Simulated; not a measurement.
# Hg4F8Na2, r2SCAN: a self-consistent calculation at fixed positions

Program: an electronic-structure code (development build), plane waves with its own PAW datasets. The cell is a known structure type with other elements put in, at an estimated volume. It was generated, and needn't be a real material.

## Input

Lengths are in Å, energies in eV and positions fractional. Keys for the starting density, mixing and convergence are left out.

```yaml
crystal:
  lattice:
    - [0.0, 6.41921, 0.0]
    - [4.611436, -3.209605, 4.798985]
    - [2.863498, 0.0, -4.798985]
  atoms:
    - { symbol: Hg, position: [0.6153, 0.4974, 0.2698] }
    - { symbol: Hg, position: [0.1179, 0.5026, 0.2302] }
    - { symbol: Hg, position: [0.3847, 0.5026, 0.7302] }
    - { symbol: Hg, position: [0.8821, 0.4974, 0.7698] }
    - { symbol: F, position: [0.4762, 0.7044, 0.4824] }
    - { symbol: F, position: [0.7718, 0.2956, 0.0176] }
    - { symbol: F, position: [0.5238, 0.2956, 0.5176] }
    - { symbol: F, position: [0.2282, 0.7044, 0.9824] }
    - { symbol: F, position: [0.2894, 0.3228, 0.0318] }
    - { symbol: F, position: [0.9666, 0.6772, 0.4682] }
    - { symbol: F, position: [0.7106, 0.6772, 0.9682] }
    - { symbol: F, position: [0.0334, 0.3228, 0.5318] }
    - { symbol: Na, position: [0.301, 0.0, 0.75] }
    - { symbol: Na, position: [0.699, 0.0, 0.25] }
kpoints:
  mp_grid: { grid: [3, 3, 4], shift: [0.0, 0.5, 0.5] }
magnetization:
  spin_polarized: false
scf:
  occupations: { method: cold, width: 0.0281 }
  lower_state_search: "off"
hamiltonian:
  pseudopotentials: { kind: paw }
  xc: r2scan
basis:
  ecutwfc: 500
```

## Result

- Free energy: -64763.1572 eV per cell, -4625.9398 eV per atom (its zero depends on the PAW datasets)
- Energy extrapolated to zero smearing: -64763.1572 eV per cell
- Valence electrons: 154
- k-points at the start of the run: 12
- Spin: not polarised

Electrons near each atom are the smooth valence density's integral over a sphere (radii in Å: Hg 1.40, F 0.96, Na 1.40). The spheres may overlap, only waves up to 11 Å⁻¹ are summed, and the values aren't ionic charges.

| Atom | Electrons |
|---|---|
| Hg 1 | 18.70 |
| Hg 2 | 18.70 |
| Hg 3 | 18.70 |
| Hg 4 | 18.70 |
| F 5 | 6.74 |
| F 6 | 6.74 |
| F 7 | 6.74 |
| F 8 | 6.74 |
| F 9 | 6.75 |
| F 10 | 6.75 |
| F 11 | 6.75 |
| F 12 | 6.75 |
| Na 13 | 8.11 |
| Na 14 | 8.11 |

Long-wave Fourier components of the smooth valence density, as its integral over the cell times exp(-iG·r), in electrons:

| h k l | d, Å | Re | Im |
|---|---|---|---|
| 0 1 0 | 6.419 | -74.2 | 0.00 |
| 1 0 0 | 5.742 | -6.94 | 0.00 |
| 1 -1 0 | 5.742 | -6.94 | 0.00 |
| 1 0 -1 | 4.184 | -8.19 | 0.00 |
| 1 -1 1 | 4.184 | 8.19 | 0.00 |
| 1 -1 -1 | 3.717 | -16.9 | 0.00 |
| 1 0 1 | 3.717 | 16.9 | 0.00 |
| 1 -2 0 | 3.561 | -4.03 | 0.00 |
| 1 1 0 | 3.561 | -4.03 | 0.00 |
| 1 1 -1 | 3.326 | -16.6 | 0.00 |
| 1 -2 1 | 3.326 | 16.6 | 0.00 |
| 2 -1 0 | 3.210 | -17.1 | 0.00 |
| 0 2 0 | 3.209 | 33.1 | 0.00 |
| 2 0 0 | 2.871 | -5.15 | 0.00 |

This state isn't known to be the ground state.
